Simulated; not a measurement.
# NbCl6, a composed functional: a self-consistent calculation at fixed positions

Program: an electronic-structure code (development build), plane waves with its own PAW datasets. The system is an isolated atom, molecule or cluster in a periodic box.

## Input

Lengths are in Å, energies in eV and positions fractional. Keys for the starting density, mixing and convergence are left out.

```yaml
crystal:
  lattice:
    - [12.73866, 0.0, 0.0]
    - [0.0, 12.73866, 0.0]
    - [0.0, 0.0, 12.73866]
  atoms:
    - { symbol: Nb, position: [0.5, 0.5, 0.5] }
    - { symbol: Cl, position: [0.692055049, 0.5, 0.5] }
    - { symbol: Cl, position: [0.5, 0.692055049, 0.5] }
    - { symbol: Cl, position: [0.307944951, 0.5, 0.5] }
    - { symbol: Cl, position: [0.5, 0.307944951, 0.5] }
    - { symbol: Cl, position: [0.5, 0.5, 0.692055049] }
    - { symbol: Cl, position: [0.5, 0.5, 0.307944951] }
kpoints:
  mp_grid: { grid: [1, 1, 1], shift: [0.0, 0.0, 0.0] }
magnetization:
  spin_polarized: false
scf:
  occupations: { method: fermi_dirac }
  lower_state_search: "off"
hamiltonian:
  pseudopotentials: { kind: paw }
  xc:
    exchange: { pbe: { weight: 1.0, kappa: 1.145, mu: 0.1745 } }
    correlation: lyp
total_charge: -1
basis:
  ecutwfc: 420
```

## Result

- Free energy: -10971.4434 eV per cell, -1567.3491 eV per atom (its zero depends on the PAW datasets)
- Energy extrapolated to zero smearing: -10971.4434 eV per cell
- Valence electrons: 56
- k-points at the start of the run: 1
- Spin: not polarised

Electrons near each atom are the smooth valence density's integral over a sphere (radii in Å: Nb 1.40, Cl 1.28). The spheres may overlap, only waves up to 11 Å⁻¹ are summed, and the values aren't ionic charges.

| Atom | Electrons |
|---|---|
| Nb 1 | 11.03 |
| Cl 2 | 6.17 |
| Cl 3 | 6.17 |
| Cl 4 | 6.17 |
| Cl 5 | 6.17 |
| Cl 6 | 6.17 |
| Cl 7 | 6.17 |

Long-wave Fourier components of the smooth valence density, as its integral over the cell times exp(-iG·r), in electrons:

| h k l | d, Å | Re | Im |
|---|---|---|---|
| 0 0 1 | 12.739 | -44.7 | 0.00 |
| 0 1 0 | 12.739 | -44.7 | 0.00 |
| 1 0 0 | 12.739 | -44.7 | 0.00 |
| 0 1 1 | 9.008 | 34.2 | 0.00 |
| 0 1 -1 | 9.008 | 34.2 | 0.00 |
| 1 0 1 | 9.008 | 34.2 | 0.00 |
| 1 0 -1 | 9.008 | 34.2 | 0.00 |
| 1 1 0 | 9.008 | 34.2 | 0.00 |
| 1 -1 0 | 9.008 | 34.2 | 0.00 |
| 1 1 1 | 7.355 | -24.6 | 0.00 |
| 1 1 -1 | 7.355 | -24.6 | 0.00 |
| 1 -1 1 | 7.355 | -24.6 | 0.00 |
| 1 -1 -1 | 7.355 | -24.6 | 0.00 |
| 0 0 2 | 6.369 | 25.8 | 0.00 |

This state isn't known to be the ground state.
